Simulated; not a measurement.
# YbS, PBE: a self-consistent calculation at fixed positions

Program: an electronic-structure code (development build), plane waves with its own PAW datasets. The cell matches entry 1538573 of the Crystallography Open Database, at 1.036 times its volume per atom.

## Input

Lengths are in Å, energies in eV and positions fractional. Keys for the starting density, mixing and convergence are left out.

```yaml
crystal:
  lattice:
    - [0.0, 2.871997, 2.871997]
    - [2.871997, 0.0, 2.871997]
    - [2.871997, 2.871997, 0.0]
  atoms:
    - { symbol: Yb, position: [0.5, 0.5, 0.5] }
    - { symbol: S, position: [0.0, 0.0, 0.0] }
kpoints:
  mp_grid: { grid: [5, 5, 5], shift: [0.0, 0.0, 0.0] }
magnetization:
  spin_polarized: false
scf:
  occupations: { method: fermi_dirac }
  lower_state_search: "off"
hamiltonian:
  pseudopotentials: { kind: paw }
  xc: pbe
basis:
  ecutwfc: 420
```

## Result

- Free energy: -14701.3020 eV per cell, -7350.6510 eV per atom (its zero depends on the PAW datasets)
- Energy extrapolated to zero smearing: -14701.2735 eV per cell
- Valence electrons: 30
- k-points at the start of the run: 10
- Spin: not polarised

Electrons near each atom are the smooth valence density's integral over a sphere (radii in Å: Yb 1.40, S 1.32). The spheres may overlap, only waves up to 11 Å⁻¹ are summed, and the values aren't ionic charges.

| Atom | Electrons |
|---|---|
| Yb 1 | 22.03 |
| S 2 | 5.39 |

Long-wave Fourier components of the smooth valence density, as its integral over the cell times exp(-iG·r), in electrons:

| h k l | d, Å | Re | Im |
|---|---|---|---|
| 0 0 1 | 3.316 | -14.3 | 0.00 |
| 0 1 0 | 3.316 | -14.3 | 0.00 |
| 1 0 0 | 3.316 | -14.3 | 0.00 |
| 1 1 1 | 3.316 | -14.3 | 0.00 |
| 0 1 1 | 2.872 | 18.5 | 0.00 |
| 1 0 1 | 2.872 | 18.5 | 0.00 |
| 1 1 0 | 2.872 | 18.5 | 0.00 |
| 0 1 -1 | 2.031 | 13.0 | 0.00 |
| 1 0 -1 | 2.031 | 13.0 | 0.00 |
| 1 1 2 | 2.031 | 13.0 | 0.00 |
| 1 2 1 | 2.031 | 13.0 | 0.00 |
| 1 -1 0 | 2.031 | 13.0 | 0.00 |
| 2 1 1 | 2.031 | 13.0 | 0.00 |
| 0 1 2 | 1.732 | -9.79 | 0.00 |

This state isn't known to be the ground state.
